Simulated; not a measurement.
# Tb2, revPBE: a self-consistent calculation at fixed positions

Program: an electronic-structure code (development build), plane waves with its own PAW datasets. The cell is strained, with displaced atoms. It was generated, and needn't be a real material.

## Input

Lengths are in Å, energies in eV and positions fractional. Keys for the starting density, mixing and convergence are left out.

```yaml
crystal:
  lattice:
    - [0.025171, 4.084325, 4.140053]
    - [2.026534, -2.008312, 2.048761]
    - [2.075864, 2.045562, -2.060841]
  symmetry: { detect: false, time_reversal: true }
  atoms:
    - { symbol: Tb, position: [0.011306, 0.003609, 0.926504], spin: 6.0 }
    - { symbol: Tb, position: [0.494352, 0.502923, 0.51549], spin: 6.0 }
kpoints:
  mp_grid: { grid: [3, 5, 5], shift: [0.5, 0.5, 0.5] }
magnetization:
  spin_polarized: true
  magnetic_field: 6.99
scf:
  occupations: { method: fermi_dirac }
  lower_state_search: standard
hamiltonian:
  pseudopotentials: { kind: paw }
  xc: revpbe
basis:
  ecutwfc: 420
```

## Result

- Free energy: -19903.2599 eV per cell, -9951.6300 eV per atom (its zero depends on the PAW datasets)
- Energy extrapolated to zero smearing: -19903.0537 eV per cell
- Valence electrons: 38
- k-points at the start of the run: 38
- Spin: collinear
- Total spin moment of the cell: about 0.0 μB

Electrons near each atom are the smooth valence density's integral over a sphere (radii in Å: Tb 1.40). The spheres may overlap, only waves up to 11 Å⁻¹ are summed, and the values aren't ionic charges. The spin moments are the program's own, from other spheres that don't overlap.

| Atom | Electrons | Spin moment, μB |
|---|---|---|
| Tb 1 | 16.74 | -5.87 |
| Tb 2 | 16.74 | 5.88 |

Long-wave Fourier components of the smooth valence density, as its integral over the cell times exp(-iG·r), in electrons:

| h k l | d, Å | Re | Im |
|---|---|---|---|
| 1 0 0 | 5.815 | -0.03 | -1.74 |
| 0 0 1 | 3.371 | -1.25 | 6.75 |
| 0 1 0 | 3.317 | 0.00 | -0.06 |
| 1 0 -1 | 2.917 | 20.8 | -4.22 |
| 1 0 1 | 2.915 | 21.6 | 3.59 |
| 2 0 0 | 2.908 | 22.3 | -0.79 |
| 1 1 0 | 2.900 | 22.3 | -0.86 |
| 0 1 -1 | 2.886 | 21.0 | -4.32 |
| 1 -1 0 | 2.863 | 22.1 | 0.06 |
| 1 1 -1 | 2.599 | -1.47 | -6.56 |
| 1 -1 1 | 2.571 | -0.85 | 4.53 |
| 2 1 0 | 2.203 | -0.10 | -1.88 |
| 2 0 -1 | 2.202 | -1.42 | -6.41 |
| 2 0 1 | 2.201 | -0.44 | 3.00 |

This state isn't known to be the ground state. An open f shell has many self-consistent states, and a run often ends in a higher one.
